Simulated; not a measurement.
# Cr2O2Cl2, PBE: a self-consistent calculation at fixed positions

Program: an electronic-structure code (development build), plane waves with its own PAW datasets. The cell is a known structure type with other elements put in, then strained and with its atoms displaced. It was generated, and needn't be a real material.

## Input

Lengths are in Å, energies in eV and positions fractional. Keys for the starting density, mixing and convergence are left out.

```yaml
crystal:
  lattice:
    - [3.718216, -0.083212, 0.009489]
    - [-0.06962, 2.956593, 0.037232]
    - [0.020536, 0.096306, 7.905232]
  atoms:
    - { symbol: Cr, position: [0.283155, 0.271419, 0.103923] }
    - { symbol: Cr, position: [0.767452, 0.716964, 0.904825] }
    - { symbol: O, position: [0.22185, 0.822354, 0.981804] }
    - { symbol: O, position: [0.7367, 0.25409, 0.058734] }
    - { symbol: Cl, position: [0.256145, 0.755347, 0.337445] }
    - { symbol: Cl, position: [0.767766, 0.304939, 0.680901] }
kpoints:
  mp_grid: { grid: [5, 6, 3], shift: [0.0, 0.0, 0.5] }
magnetization:
  spin_polarized: true
scf:
  occupations: { method: methfessel_paxton, width: 0.2726 }
hamiltonian:
  pseudopotentials: { kind: paw }
  xc: pbe
basis:
  ecutwfc: 420
```

## Result

- Free energy: -10051.2252 eV per cell, -1675.2042 eV per atom (its zero depends on the PAW datasets)
- Energy extrapolated to zero smearing: -10051.2280 eV per cell
- Valence electrons: 54
- k-points at the start of the run: 46
- Spin: collinear
- Total spin moment of the cell: about 0.0 μB

Electrons near each atom are the smooth valence density's integral over a sphere (radii in Å: Cr 1.40, O 0.95, Cl 1.28). The spheres may overlap, only waves up to 11 Å⁻¹ are summed, and the values aren't ionic charges. The spin moments are the program's own, from other spheres that don't overlap.

| Atom | Electrons | Spin moment, μB |
|---|---|---|
| Cr 1 | 15.36 | -1.83 |
| Cr 2 | 14.55 | 1.97 |
| O 3 | 5.99 | -0.01 |
| O 4 | 5.93 | -0.01 |
| Cl 5 | 6.28 | -0.03 |
| Cl 6 | 6.31 | 0.03 |

Long-wave Fourier components of the smooth valence density, as its integral over the cell times exp(-iG·r), in electrons:

| h k l | d, Å | Re | Im |
|---|---|---|---|
| 0 0 1 | 7.903 | 26.1 | -1.69 |
| 0 0 2 | 3.952 | 10.2 | -1.98 |
| 1 0 0 | 3.715 | -0.24 | 0.21 |
| 1 0 1 | 3.370 | -16.7 | 3.33 |
| 1 0 -1 | 3.354 | 15.9 | -2.00 |
| 0 1 0 | 2.954 | -2.38 | -0.38 |
| 0 1 1 | 2.790 | -7.14 | -1.53 |
| 0 1 -1 | 2.744 | 6.47 | 0.69 |
| 1 0 2 | 2.715 | -7.63 | 2.15 |
| 1 0 -2 | 2.699 | 7.92 | -3.24 |
| 0 0 3 | 2.634 | 6.23 | -2.84 |
| 0 1 2 | 2.395 | -20.6 | 2.27 |
| 1 -1 0 | 2.366 | 4.10 | -6.24 |
| 0 1 -2 | 2.338 | 22.3 | 1.00 |

This state isn't known to be the ground state.
